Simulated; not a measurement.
# Si2ThOs2, PBE with spin-orbit coupling: a self-consistent calculation at fixed positions

Program: an electronic-structure code (development build), plane waves with its own PAW datasets. The cell is strained, with displaced atoms. It was generated, and needn't be a real material.

## Input

Lengths are in Å, energies in eV and positions fractional. Keys for the starting density, mixing and convergence are left out.

```yaml
crystal:
  lattice:
    - [-0.004878, 4.418895, -0.117758]
    - [4.254529, -0.004878, 0.009026]
    - [2.114259, 2.344871, -4.971525]
  atoms:
    - { symbol: Si, position: [0.343225, 0.426854, 0.252981] }
    - { symbol: Si, position: [0.653377, 0.577445, 0.743519] }
    - { symbol: Th, position: [0.957836, 0.997017, 0.977607] }
    - { symbol: Os, position: [0.706393, 0.238172, 0.544712], spin: 2, spin_axis: [0.359, 0.39815, -0.84415] }
    - { symbol: Os, position: [0.207117, 0.70863, 0.526307], spin: 2, spin_axis: [0.359, 0.39815, -0.84415] }
kpoints:
  mp_grid: { grid: [5, 5, 4], shift: [0.5, 0.5, 0.5] }
magnetization:
  noncollinear: true
  spin_orbit: true
scf:
  occupations: { method: cold, width: 0.0391 }
hamiltonian:
  pseudopotentials: { kind: paw_fr }
  xc: pbe
basis:
  ecutwfc: 420
```

## Result

- Free energy: -37407.6078 eV per cell, -7481.5216 eV per atom (its zero depends on the PAW datasets)
- Energy extrapolated to zero smearing: -37407.6077 eV per cell
- Valence electrons: 52
- k-points at the start of the run: 100
- Spin: spinor wavefunctions, with every site's spin moment under 0.01 μB

Electrons near each atom are the smooth valence density's integral over a sphere (radii in Å: Si 1.40, Th 1.40, Os 1.40). The spheres may overlap, only waves up to 11 Å⁻¹ are summed, and the values aren't ionic charges.

| Atom | Electrons |
|---|---|
| Si 1 | 3.78 |
| Si 2 | 4.49 |
| Th 3 | 8.54 |
| Os 4 | 15.08 |
| Os 5 | 15.15 |

Long-wave Fourier components of the smooth valence density, as its integral over the cell times exp(-iG·r), in electrons:

| h k l | d, Å | Re | Im |
|---|---|---|---|
| 0 0 1 | 4.912 | -17.7 | 6.82 |
| 1 0 1 | 4.111 | 1.11 | 2.40 |
| 1 0 0 | 3.946 | 3.58 | 1.57 |
| 0 1 0 | 3.910 | 0.40 | -0.21 |
| 0 1 1 | 3.898 | 7.70 | 0.74 |
| 1 -1 0 | 3.066 | -12.6 | -0.96 |
| 1 1 1 | 3.060 | -12.1 | -2.33 |
| 1 0 2 | 2.701 | 5.33 | 1.26 |
| 1 -1 1 | 2.650 | 19.0 | -0.77 |
| 1 1 2 | 2.639 | 17.4 | 1.42 |
| 0 1 -1 | 2.600 | 3.81 | -0.13 |
| 0 1 2 | 2.590 | 0.63 | 1.75 |
| 1 0 -1 | 2.564 | 4.42 | 0.72 |
| 1 1 0 | 2.558 | 16.1 | 7.08 |

This state isn't known to be the ground state.
